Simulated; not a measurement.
# Pb2Au4Zr2S8, r2SCAN: a self-consistent calculation at fixed positions

Program: an electronic-structure code (development build), plane waves with its own PAW datasets. The cell is a known structure type with other elements put in, at an estimated volume, with no exact symmetry. It was generated, and needn't be a real material.

## Input

Lengths are in Å, energies in eV and positions fractional. Keys for the starting density, mixing and convergence are left out.

```yaml
crystal:
  lattice:
    - [0.02368587, 7.82435076, -0.23372738]
    - [7.63677469, -3.88989223, 0.2171116]
    - [2.10306097, 0.18790596, -5.75907922]
  atoms:
    - { symbol: Pb, position: [0.615243, 0.00095, 0.747898] }
    - { symbol: Pb, position: [0.377334, 0.992952, 0.258007] }
    - { symbol: Au, position: [0.627806, 0.502073, 0.759491] }
    - { symbol: Au, position: [0.122011, 0.496412, 0.735883] }
    - { symbol: Au, position: [0.376837, 0.508689, 0.227011] }
    - { symbol: Au, position: [0.869181, 0.494999, 0.274957] }
    - { symbol: Zr, position: [0.124805, 0.998919, 0.744447] }
    - { symbol: Zr, position: [0.883544, 0.997837, 0.243243] }
    - { symbol: S, position: [0.213819, 0.195893, 0.00274] }
    - { symbol: S, position: [0.996799, 0.811937, 0.496325] }
    - { symbol: S, position: [0.803573, 0.802935, 0.014733] }
    - { symbol: S, position: [0.990515, 0.200021, 0.505026] }
    - { symbol: S, position: [0.449208, 0.217147, 0.531037] }
    - { symbol: S, position: [0.230243, 0.788838, 0.975676] }
    - { symbol: S, position: [0.5633, 0.787588, 0.465183] }
    - { symbol: S, position: [0.757839, 0.213113, 0.042371] }
kpoints:
  mp_grid: { grid: [3, 3, 3], shift: [0.5, 0.5, 0.0] }
magnetization:
  spin_polarized: false
scf:
  occupations: { method: gaussian, width: 0.0172 }
  lower_state_search: "off"
hamiltonian:
  pseudopotentials: { kind: paw }
  xc: r2scan
basis:
  ecutwfc: 500
```

## Result

- Free energy: -92137.1929 eV per cell, -5758.5746 eV per atom (its zero depends on the PAW datasets)
- Energy extrapolated to zero smearing: -92137.1924 eV per cell
- Valence electrons: 176
- k-points at the start of the run: 14
- Spin: not polarised

Electrons near each atom are the smooth valence density's integral over a sphere (radii in Å: Pb 1.40, Au 1.40, Zr 1.40, S 1.32). The spheres may overlap, only waves up to 11 Å⁻¹ are summed, and the values aren't ionic charges.

| Atom | Electrons |
|---|---|
| Pb 1 | 11.99 |
| Pb 2 | 12.01 |
| Au 3 | 17.55 |
| Au 4 | 17.53 |
| Au 5 | 17.54 |
| Au 6 | 17.54 |
| Zr 7 | 10.26 |
| Zr 8 | 10.35 |
| S 9 | 5.45 |
| S 10 | 5.52 |
| S 11 | 5.51 |
| S 12 | 5.40 |
| S 13 | 5.39 |
| S 14 | 5.37 |
| S 15 | 5.40 |
| S 16 | 5.33 |

Long-wave Fourier components of the smooth valence density, as its integral over the cell times exp(-iG·r), in electrons:

| h k l | d, Å | Re | Im |
|---|---|---|---|
| 0 1 0 | 7.218 | -12.5 | 0.72 |
| 1 -1 0 | 6.915 | 1.50 | -0.96 |
| 1 0 0 | 6.828 | 1.33 | 0.90 |
| 0 0 1 | 5.778 | -1.34 | -0.85 |
| 0 1 1 | 5.482 | 1.77 | -0.12 |
| 1 0 1 | 4.954 | -1.38 | -1.65 |
| 1 -1 -1 | 4.681 | 1.48 | 1.51 |
| 1 -1 1 | 4.223 | 2.36 | 1.18 |
| 1 -2 0 | 4.125 | -1.73 | -3.08 |
| 1 1 0 | 4.070 | -1.86 | -2.07 |
| 1 0 -1 | 4.014 | -2.07 | -1.94 |
| 1 1 1 | 3.959 | 3.65 | -0.23 |
| 0 1 -1 | 3.922 | -1.38 | 0.94 |
| 2 -1 0 | 3.906 | 1.33 | 0.07 |

This state isn't known to be the ground state.
